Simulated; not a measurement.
# Zr2Mo4, r2SCAN0: a self-consistent calculation at fixed positions

Program: an electronic-structure code (development build), plane waves with its own PAW datasets. The cell is strained, with displaced atoms. It was generated, and needn't be a real material.

## Input

Lengths are in Å, energies in eV and positions fractional. Keys for the starting density, mixing and convergence are left out.

```yaml
crystal:
  lattice:
    - [-0.001506, 3.817591, 3.813338]
    - [3.816712, -0.00234, 3.814173]
    - [3.814821, 3.816535, -0.00045]
  atoms:
    - { symbol: Zr, position: [0.99256, 0.032423, 0.98073] }
    - { symbol: Zr, position: [0.266452, 0.221016, 0.240927] }
    - { symbol: Mo, position: [0.666797, 0.622362, 0.598614] }
    - { symbol: Mo, position: [0.101557, 0.602791, 0.641331] }
    - { symbol: Mo, position: [0.659685, 0.592852, 0.101141] }
    - { symbol: Mo, position: [0.584663, 0.120127, 0.6489] }
kpoints:
  mp_grid: { grid: [2, 2, 2], shift: [0, 0, 0] }
magnetization:
  spin_polarized: false
scf:
  occupations: { method: fermi_dirac }
hamiltonian:
  pseudopotentials: { kind: paw }
  xc: r2scan0
basis:
  ecutwfc: 500
```

## Result

The hybrid ran on the mesh above. Its free energy and density were then corrected to a 4×4×4 mesh, by adding the change that an r2SCAN run showed between the two meshes.

- Free energy: -28253.5746 eV per cell, -4708.9291 eV per atom (its zero depends on the PAW datasets)
- Valence electrons: 80
- k-points at the start of the run: 8
- Spin: not polarised

Electrons near each atom are the smooth valence density's integral over a sphere (radii in Å: Zr 1.40, Mo 1.40). The spheres may overlap, only waves up to 11 Å⁻¹ are summed, and the values aren't ionic charges.

| Atom | Electrons |
|---|---|
| Zr 1 | 9.97 |
| Zr 2 | 9.88 |
| Mo 3 | 12.89 |
| Mo 4 | 13.00 |
| Mo 5 | 12.89 |
| Mo 6 | 12.83 |

Long-wave Fourier components of the smooth valence density, as the integral over the cell of the density times exp(-iG·r), in electrons:

| h k l | d, Å | Re | Im |
|---|---|---|---|
| 0 1 0 | 4.409 | -7.30 | 2.22 |
| 1 0 0 | 4.407 | -3.94 | 9.04 |
| 0 0 1 | 4.406 | -4.10 | 9.07 |
| 1 1 1 | 4.405 | -3.39 | -10.5 |
| 1 0 1 | 3.818 | 0.20 | 1.68 |
| 0 1 1 | 3.817 | 0.15 | -2.87 |
| 1 1 0 | 3.814 | -8.00 | -2.26 |
| 1 -1 0 | 2.700 | 9.14 | -6.42 |
| 0 1 -1 | 2.699 | 9.75 | -1.86 |
| 1 1 2 | 2.698 | 10.4 | -0.59 |
| 2 1 1 | 2.698 | 10.4 | 2.25 |
| 1 2 1 | 2.698 | 9.16 | 4.17 |
| 1 0 -1 | 2.698 | 9.64 | -0.61 |
| 1 -1 1 | 2.303 | 9.73 | -10.6 |

This state isn't known to be the ground state.
